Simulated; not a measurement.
# Au2Si2Ce, PBE: a self-consistent calculation at fixed positions

Program: an electronic-structure code (development build), plane waves with its own PAW datasets. The cell is strained, with displaced atoms. It was generated, and needn't be a real material.

## Input

Lengths are in Å, energies in eV and positions fractional. Keys for the starting density, mixing and convergence are left out.

```yaml
crystal:
  lattice:
    - [0.061636, 4.514045, 0.055251]
    - [4.443628, 0.061636, -0.141401]
    - [2.419986, 2.222449, -5.334349]
  atoms:
    - { symbol: Au, position: [0.770211, 0.246263, 0.499889] }
    - { symbol: Au, position: [0.248482, 0.724199, 0.50154] }
    - { symbol: Si, position: [0.40078, 0.382113, 0.215965] }
    - { symbol: Si, position: [0.618574, 0.598506, 0.774622] }
    - { symbol: Ce, position: [0.966207, 0.999271, 0.004619] }
kpoints:
  mp_grid: { grid: [4, 5, 4], shift: [0.0, 0.5, 0.5] }
magnetization:
  spin_polarized: false
scf:
  occupations: { method: cold, width: 0.0103 }
  lower_state_search: "off"
hamiltonian:
  pseudopotentials: { kind: paw }
  xc: pbe
basis:
  ecutwfc: 420
```

## Result

- Free energy: -34148.3473 eV per cell, -6829.6695 eV per atom (its zero depends on the PAW datasets)
- Energy extrapolated to zero smearing: -34148.3472 eV per cell
- Valence electrons: 58
- k-points at the start of the run: 40
- Spin: not polarised

Electrons near each atom are the smooth valence density's integral over a sphere (radii in Å: Au 1.40, Si 1.40, Ce 1.40). The spheres may overlap, only waves up to 11 Å⁻¹ are summed, and the values aren't ionic charges.

| Atom | Electrons |
|---|---|
| Au 1 | 17.86 |
| Au 2 | 17.86 |
| Si 3 | 3.32 |
| Si 4 | 3.36 |
| Ce 5 | 9.22 |

Long-wave Fourier components of the smooth valence density, as the integral over the cell of the density times exp(-iG·r), in electrons:

| h k l | d, Å | Re | Im |
|---|---|---|---|
| 0 0 1 | 5.282 | -22.7 | -0.07 |
| 1 0 0 | 4.189 | 5.60 | 1.60 |
| 0 1 1 | 4.186 | 5.70 | -0.31 |
| 1 0 1 | 4.111 | 1.82 | 1.51 |
| 0 1 0 | 3.999 | 1.66 | -0.36 |
| 1 1 1 | 3.209 | -17.1 | 0.30 |
| 1 -1 0 | 3.119 | -17.0 | 4.39 |
| 0 1 2 | 2.848 | 3.67 | -0.24 |
| 1 0 -1 | 2.812 | 3.06 | 1.00 |
| 1 1 2 | 2.777 | 25.8 | 1.19 |
| 1 -1 -1 | 2.763 | 25.5 | -2.31 |
| 1 0 2 | 2.742 | 5.71 | 0.50 |
| 1 1 0 | 2.709 | 25.0 | 1.52 |
| 0 1 -1 | 2.676 | 5.74 | 0.29 |

This state isn't known to be the ground state. Spin polarisation was switched off, and a magnetic state may lie much lower.
